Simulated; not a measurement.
# Ge2Br6Cs2, Hartree-Fock: a self-consistent calculation at fixed positions

Program: an electronic-structure code (development build), plane waves with its own PAW datasets. The cell is a known structure type with other elements put in, at an estimated volume. It was generated, and needn't be a real material.

## Input

Lengths are in Å, energies in eV and positions fractional. Keys for the starting density, mixing and convergence are left out.

```yaml
crystal:
  lattice:
    - [8.11912, 0.0, 0.0]
    - [0.0, 7.054934, 0.0]
    - [-1.658535, 0.0, 5.657089]
  atoms:
    - { symbol: Ge, position: [0.1205, 0.25, 0.0738] }
    - { symbol: Ge, position: [0.8795, 0.75, 0.9262] }
    - { symbol: Br, position: [0.1256, 0.25, 0.6761] }
    - { symbol: Br, position: [0.8744, 0.75, 0.3239] }
    - { symbol: Br, position: [0.3233, 0.0062, 0.1878] }
    - { symbol: Br, position: [0.6767, 0.5062, 0.8122] }
    - { symbol: Br, position: [0.6767, 0.9938, 0.8122] }
    - { symbol: Br, position: [0.3233, 0.4938, 0.1878] }
    - { symbol: Cs, position: [0.7057, 0.25, 0.3257] }
    - { symbol: Cs, position: [0.2943, 0.75, 0.6743] }
kpoints:
  mp_grid: { grid: [1, 2, 2], shift: [0, 0, 0] }
magnetization:
  spin_polarized: false
scf:
  occupations: { method: cold, width: 0.0307 }
hamiltonian:
  pseudopotentials: { kind: paw }
  xc: hf
basis:
  ecutwfc: 420
```

## Result

The hybrid ran on the mesh above. Its free energy and density were then corrected to a 3×3×3 mesh, by adding the change that a PBE run showed between the two meshes.

- Free energy: -36198.3195 eV per cell, -3619.8319 eV per atom (its zero depends on the PAW datasets)
- Valence electrons: 88
- k-points at the start of the run: 4
- Spin: not polarised

Electrons near each atom are the smooth valence density's integral over a sphere (radii in Å: Ge 1.40, Br 1.40, Cs 1.40). The spheres may overlap, only waves up to 11 Å⁻¹ are summed, and the values aren't ionic charges.

| Atom | Electrons |
|---|---|
| Ge 1 | 12.84 |
| Ge 2 | 12.84 |
| Br 3 | 6.22 |
| Br 4 | 6.22 |
| Br 5 | 6.25 |
| Br 6 | 6.25 |
| Br 7 | 6.25 |
| Br 8 | 6.25 |
| Cs 9 | 6.69 |
| Cs 10 | 6.69 |

Long-wave Fourier components of the smooth valence density, as its integral over the cell times exp(-iG·r), in electrons:

| h k l | d, Å | Re | Im |
|---|---|---|---|
| 1 0 0 | 7.791 | 12.5 | 0.00 |
| 0 0 1 | 5.657 | 19.4 | 0.00 |
| 1 0 -1 | 5.349 | 18.0 | 0.00 |
| 1 1 0 | 5.230 | -13.0 | 0.00 |
| 1 -1 0 | 5.230 | 13.0 | 0.00 |
| 0 1 1 | 4.413 | -11.7 | 0.00 |
| 0 1 -1 | 4.413 | 11.7 | 0.00 |
| 1 1 -1 | 4.262 | -16.5 | 0.00 |
| 1 -1 -1 | 4.262 | 16.5 | 0.00 |
| 1 0 1 | 4.066 | 2.25 | 0.00 |
| 2 0 0 | 3.896 | -16.5 | 0.00 |
| 2 0 -1 | 3.737 | -4.52 | 0.00 |
| 0 2 0 | 3.527 | -21.2 | 0.00 |
| 1 1 1 | 3.523 | -13.8 | 0.00 |

This state isn't known to be the ground state.
